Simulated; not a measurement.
# F6ZnPd, PBE: a self-consistent calculation at fixed positions

Program: an electronic-structure code (development build), plane waves with its own PAW datasets. The cell is a known structure type with other elements put in, then strained and with its atoms displaced. It was generated, and needn't be a real material.

## Input

Lengths are in Å, energies in eV and positions fractional. Keys for the starting density, mixing and convergence are left out.

```yaml
crystal:
  lattice:
    - [5.035995, 0.040158, 0.08163]
    - [-2.48322, 4.394863, -0.098448]
    - [-2.429327, 1.388731, 4.735715]
  atoms:
    - { symbol: F, position: [0.224442, 0.079417, 0.712863] }
    - { symbol: F, position: [0.907485, 0.417649, 0.749467] }
    - { symbol: F, position: [0.601213, 0.766108, 0.77842] }
    - { symbol: F, position: [0.712733, 0.863693, 0.244566] }
    - { symbol: F, position: [0.018522, 0.57612, 0.237278] }
    - { symbol: F, position: [0.444953, 0.225268, 0.272836] }
    - { symbol: Zn, position: [0.535111, 0.492804, 0.523083] }
    - { symbol: Pd, position: [0.004743, 0.010188, 0.985373] }
kpoints:
  mp_grid: { grid: [4, 4, 4], shift: [0.0, 0.0, 0.5] }
magnetization:
  spin_polarized: false
scf:
  occupations: { method: gaussian, width: 0.2687 }
  lower_state_search: "off"
hamiltonian:
  pseudopotentials: { kind: paw }
  xc: pbe
basis:
  ecutwfc: 420
```

## Result

- Free energy: -15137.3352 eV per cell, -1892.1669 eV per atom (its zero depends on the PAW datasets)
- Energy extrapolated to zero smearing: -15137.3336 eV per cell
- Valence electrons: 72
- k-points at the start of the run: 32
- Spin: not polarised

Electrons near each atom are the smooth valence density's integral over a sphere (radii in Å: F 0.96, Zn 1.40, Pd 1.40). The spheres may overlap, only waves up to 11 Å⁻¹ are summed, and the values aren't ionic charges.

| Atom | Electrons |
|---|---|
| F 1 | 6.62 |
| F 2 | 6.67 |
| F 3 | 6.64 |
| F 4 | 6.63 |
| F 5 | 6.56 |
| F 6 | 6.60 |
| Zn 7 | 11.42 |
| Pd 8 | 17.13 |

Long-wave Fourier components of the smooth valence density, as its integral over the cell times exp(-iG·r), in electrons:

| h k l | d, Å | Re | Im |
|---|---|---|---|
| 0 0 1 | 4.793 | 4.10 | 2.52 |
| 0 1 0 | 4.251 | 4.45 | 0.23 |
| 1 0 0 | 4.229 | 4.53 | 5.89 |
| 1 -1 -1 | 4.110 | 6.65 | 1.72 |
| 1 -1 0 | 3.786 | 21.6 | -5.12 |
| 1 0 -1 | 3.730 | 20.0 | -2.13 |
| 0 1 1 | 3.717 | 21.8 | 3.34 |
| 0 1 -1 | 2.824 | 16.0 | 1.60 |
| 1 0 1 | 2.806 | 20.1 | 1.89 |
| 1 -1 -2 | 2.714 | 20.8 | 0.53 |
| 1 1 0 | 2.559 | -0.55 | -5.59 |
| 1 -2 -1 | 2.522 | 6.48 | -1.07 |
| 2 -1 -1 | 2.517 | 3.66 | -3.69 |
| 1 -1 1 | 2.444 | -0.59 | 7.63 |

This state isn't known to be the ground state.
